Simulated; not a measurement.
# Co, a composed functional: a self-consistent calculation at fixed positions

Program: an electronic-structure code (development build), plane waves with its own PAW datasets. The cell is a known structure type with other elements put in, at an estimated volume. It was generated, and needn't be a real material.

## Input

Lengths are in Å, energies in eV and positions fractional. Keys for the starting density, mixing and convergence are left out.

```yaml
crystal:
  lattice:
    - [-1.506198, 1.506198, 1.242566]
    - [1.506198, -1.506198, 1.242566]
    - [1.506198, 1.506198, -1.242566]
  atoms:
    - { symbol: Co, position: [0.0, 0.0, 0.0] }
kpoints:
  mp_grid: { grid: [6, 6, 5], shift: [0, 0, 0] }
magnetization:
  spin_polarized: false
scf:
  occupations: { method: fermi_dirac }
hamiltonian:
  pseudopotentials: { kind: paw }
  xc: { exchange: pbe, correlation: pbe, exx: { coeff: 0.338 } }
basis:
  ecutwfc: 420
```

## Result

The hybrid ran on the mesh above. Its free energy and density were then corrected to a 9×9×8 mesh, by adding the change that a PBE run showed between the two meshes.

- Free energy: -5122.0380 eV per cell, -5122.0380 eV per atom (its zero depends on the PAW datasets)
- Valence electrons: 17
- k-points at the start of the run: 55
- Spin: not polarised

Electrons near each atom are the smooth valence density's integral over a sphere (radii in Å: Co 1.39). The spheres may overlap, only waves up to 11 Å⁻¹ are summed, and the values aren't ionic charges.

| Atom | Electrons |
|---|---|
| Co 1 | 17.02 |

Long-wave Fourier components of the smooth valence density, as its integral over the cell times exp(-iG·r), in electrons:

| h k l | d, Å | Re | Im |
|---|---|---|---|
| 0 0 1 | 2.130 | 10.1 | 0.00 |
| 1 -1 0 | 2.130 | 10.1 | 0.00 |
| 0 1 0 | 1.917 | 9.18 | 0.00 |
| 0 1 -1 | 1.917 | 9.17 | 0.00 |
| 1 0 0 | 1.917 | 9.18 | 0.00 |
| 1 0 -1 | 1.917 | 9.17 | 0.00 |
| 1 -1 1 | 1.506 | 7.18 | 0.00 |
| 1 -1 -1 | 1.506 | 7.18 | 0.00 |
| 1 1 -1 | 1.243 | 5.31 | 0.00 |
| 0 1 1 | 1.184 | 4.97 | 0.00 |
| 0 1 -2 | 1.184 | 4.97 | 0.00 |
| 1 0 1 | 1.184 | 4.97 | 0.00 |
| 1 0 -2 | 1.184 | 4.97 | 0.00 |
| 1 -2 0 | 1.184 | 4.98 | 0.00 |

A later search on this cell and these settings reached a state 396 meV per atom lower, so the state above isn't the ground state.
